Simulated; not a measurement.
# Pt2Sn2, r2SCAN: a self-consistent calculation at fixed positions

Program: an electronic-structure code (development build), plane waves with its own PAW datasets. The cell is a known structure type with other elements put in, at an estimated volume. It was generated, and needn't be a real material.

## Input

Lengths are in Å, energies in eV and positions fractional. Keys for the starting density, mixing and convergence are left out.

```yaml
crystal:
  lattice:
    - [2.052686, 3.555356, 0.0]
    - [-2.052686, 3.555356, 0.0]
    - [0.0, 0.0, 5.453598]
  atoms:
    - { symbol: Pt, position: [0.0, 0.0, 0.0] }
    - { symbol: Pt, position: [0.0, 0.0, 0.5] }
    - { symbol: Sn, position: [0.3333, 0.3334, 0.25] }
    - { symbol: Sn, position: [0.6666, 0.6667, 0.75] }
kpoints:
  mp_grid: { grid: [5, 5, 4], shift: [0.0, 0.0, 0.0] }
magnetization:
  spin_polarized: false
scf:
  occupations: { method: fermi_dirac }
  lower_state_search: "off"
hamiltonian:
  pseudopotentials: { kind: paw }
  xc: r2scan
basis:
  ecutwfc: 500
```

## Result

- Free energy: -37153.3101 eV per cell, -9288.3275 eV per atom (its zero depends on the PAW datasets)
- Energy extrapolated to zero smearing: -37153.2885 eV per cell
- Valence electrons: 64
- k-points at the start of the run: 27
- Spin: not polarised

Electrons near each atom are the smooth valence density's integral over a sphere (radii in Å: Pt 1.40, Sn 1.40). The spheres may overlap, only waves up to 11 Å⁻¹ are summed, and the values aren't ionic charges.

| Atom | Electrons |
|---|---|
| Pt 1 | 17.21 |
| Pt 2 | 17.21 |
| Sn 3 | 12.34 |
| Sn 4 | 12.34 |

Long-wave Fourier components of the smooth valence density, as its integral over the cell times exp(-iG·r), in electrons:

| h k l | d, Å | Re | Im |
|---|---|---|---|
| 0 1 0 | 3.555 | 15.7 | 0.00 |
| 1 0 0 | 3.555 | 15.7 | 0.00 |
| 1 1 0 | 3.555 | 15.7 | 0.00 |
| 0 1 1 | 2.978 | -14.0 | 0.00 |
| 0 1 -1 | 2.978 | 14.0 | 0.00 |
| 1 0 1 | 2.978 | -14.0 | 0.00 |
| 1 0 -1 | 2.978 | 14.0 | 0.00 |
| 1 1 1 | 2.978 | 14.0 | 0.00 |
| 1 1 -1 | 2.978 | -14.0 | 0.00 |
| 0 0 2 | 2.727 | 4.93 | 0.00 |
| 0 1 2 | 2.164 | 20.3 | 0.00 |
| 0 1 -2 | 2.164 | 20.3 | 0.00 |
| 1 0 2 | 2.164 | 20.3 | 0.00 |
| 1 0 -2 | 2.164 | 20.3 | 0.00 |

This state isn't known to be the ground state.
